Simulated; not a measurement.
# TlO, PBE: a self-consistent calculation at fixed positions

Program: an electronic-structure code (development build), plane waves with its own PAW datasets. The system is an isolated atom, molecule or cluster in a periodic box.

## Input

Lengths are in Å, energies in eV and positions fractional. Keys for the starting density, mixing and convergence are left out.

```yaml
crystal:
  lattice:
    - [8.123312, 0.0, 0.0]
    - [0.0, 8.810932, 0.0]
    - [0.0, 0.0, 7.492547]
  atoms:
    - { symbol: Tl, position: [0.584708, 0.648215, 0.957339] }
    - { symbol: O, position: [0.590015, 0.799315, 0.764853] }
kpoints:
  mp_grid: { grid: [1, 1, 1], shift: [0.0, 0.0, 0.0] }
magnetization:
  spin_polarized: false
scf:
  occupations: { method: fermi_dirac }
  lower_state_search: "off"
hamiltonian:
  pseudopotentials: { kind: paw }
  xc: pbe
basis:
  ecutwfc: 420
```

## Result

- Free energy: -12007.4085 eV per cell, -6003.7043 eV per atom (its zero depends on the PAW datasets)
- Energy extrapolated to zero smearing: -12007.3024 eV per cell
- Valence electrons: 19
- k-points at the start of the run: 1
- Spin: not polarised

Electrons near each atom are the smooth valence density's integral over a sphere (radii in Å: Tl 1.40, O 0.95). The spheres may overlap, only waves up to 11 Å⁻¹ are summed, and the values aren't ionic charges.

| Atom | Electrons |
|---|---|
| Tl 1 | 11.33 |
| O 2 | 5.42 |

Long-wave Fourier components of the smooth valence density, as its integral over the cell times exp(-iG·r), in electrons:

| h k l | d, Å | Re | Im |
|---|---|---|---|
| 0 1 0 | 8.811 | -5.05 | 15.1 |
| 1 0 0 | 8.123 | -15.0 | 9.08 |
| 0 0 1 | 7.492 | 11.4 | 8.96 |
| 1 1 0 | 5.972 | -3.29 | -14.3 |
| 1 -1 0 | 5.972 | 11.3 | 9.71 |
| 0 1 1 | 5.708 | -13.6 | 8.71 |
| 0 1 -1 | 5.708 | 1.84 | 8.31 |
| 1 0 1 | 5.508 | -13.4 | -1.78 |
| 1 0 -1 | 5.508 | -4.61 | 12.5 |
| 1 1 1 | 4.670 | 6.61 | -13.5 |
| 1 1 -1 | 4.670 | -5.33 | -5.54 |
| 1 -1 1 | 4.670 | 2.38 | 7.70 |
| 1 -1 -1 | 4.670 | 14.9 | 0.39 |
| 0 2 0 | 4.405 | -6.97 | -5.80 |

This state isn't known to be the ground state.
